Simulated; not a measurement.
# Tl2Os4In2, r2SCAN: a self-consistent calculation at fixed positions

Program: an electronic-structure code (development build), plane waves with its own PAW datasets. The cell is a known structure type with other elements put in, at an estimated volume. It was generated, and needn't be a real material.

## Input

Lengths are in Å, energies in eV and positions fractional. Keys for the starting density, mixing and convergence are left out.

```yaml
crystal:
  lattice:
    - [3.59945898, 0.0, 0.0]
    - [-1.79972949, 3.11722559, 0.0]
    - [0.0, 0.0, 14.08607141]
  atoms:
    - { symbol: Tl, position: [0.3333, 0.6667, 0.5] }
    - { symbol: Os, position: [0.0, 0.0, 0.333] }
    - { symbol: Os, position: [0.0, 0.0, 0.667] }
    - { symbol: Os, position: [0.3333, 0.6667, 0.167] }
    - { symbol: Os, position: [0.3334, 0.6667, 0.833] }
    - { symbol: Tl, position: [0.0, 0.0, 0.0] }
    - { symbol: In, position: [0.6667, 0.3333, 0.25] }
    - { symbol: In, position: [0.6666, 0.3333, 0.75] }
kpoints:
  mp_grid: { grid: [6, 6, 2], shift: [0.0, 0.0, 0.5] }
magnetization:
  spin_polarized: false
scf:
  occupations: { method: methfessel_paxton, width: 0.0626 }
  lower_state_search: "off"
hamiltonian:
  pseudopotentials: { kind: paw }
  xc: r2scan
basis:
  ecutwfc: 500
```

## Result

- Free energy: -79713.4025 eV per cell, -9964.1753 eV per atom (its zero depends on the PAW datasets)
- Energy extrapolated to zero smearing: -79713.4024 eV per cell
- Valence electrons: 116
- k-points at the start of the run: 36
- Spin: not polarised

Electrons near each atom are the smooth valence density's integral over a sphere (radii in Å: Tl 1.40, Os 1.40, In 1.40). The spheres may overlap, only waves up to 11 Å⁻¹ are summed, and the values aren't ionic charges.

| Atom | Electrons |
|---|---|
| Tl 1 | 11.22 |
| Os 2 | 15.01 |
| Os 3 | 15.01 |
| Os 4 | 15.01 |
| Os 5 | 15.01 |
| Tl 6 | 11.22 |
| In 7 | 12.88 |
| In 8 | 12.88 |

Long-wave Fourier components of the smooth valence density, as its integral over the cell times exp(-iG·r), in electrons:

| h k l | d, Å | Re | Im |
|---|---|---|---|
| 0 0 2 | 7.043 | -29.3 | 0.00 |
| 0 0 4 | 3.522 | 12.7 | 0.00 |
| 0 1 0 | 3.117 | 5.26 | 9.10 |
| 1 0 0 | 3.117 | 5.25 | -9.10 |
| 1 -1 0 | 3.117 | 5.25 | 9.10 |
| 0 1 1 | 3.044 | -3.27 | 1.88 |
| 0 1 -1 | 3.044 | -3.27 | 1.89 |
| 1 0 1 | 3.044 | -3.27 | -1.89 |
| 1 0 -1 | 3.044 | -3.27 | -1.88 |
| 1 -1 1 | 3.044 | -3.26 | 1.89 |
| 1 -1 -1 | 3.044 | -3.26 | 1.88 |
| 0 1 2 | 2.850 | 6.12 | 10.6 |
| 0 1 -2 | 2.850 | 6.12 | 10.6 |
| 1 0 2 | 2.850 | 6.12 | -10.6 |

This state isn't known to be the ground state.
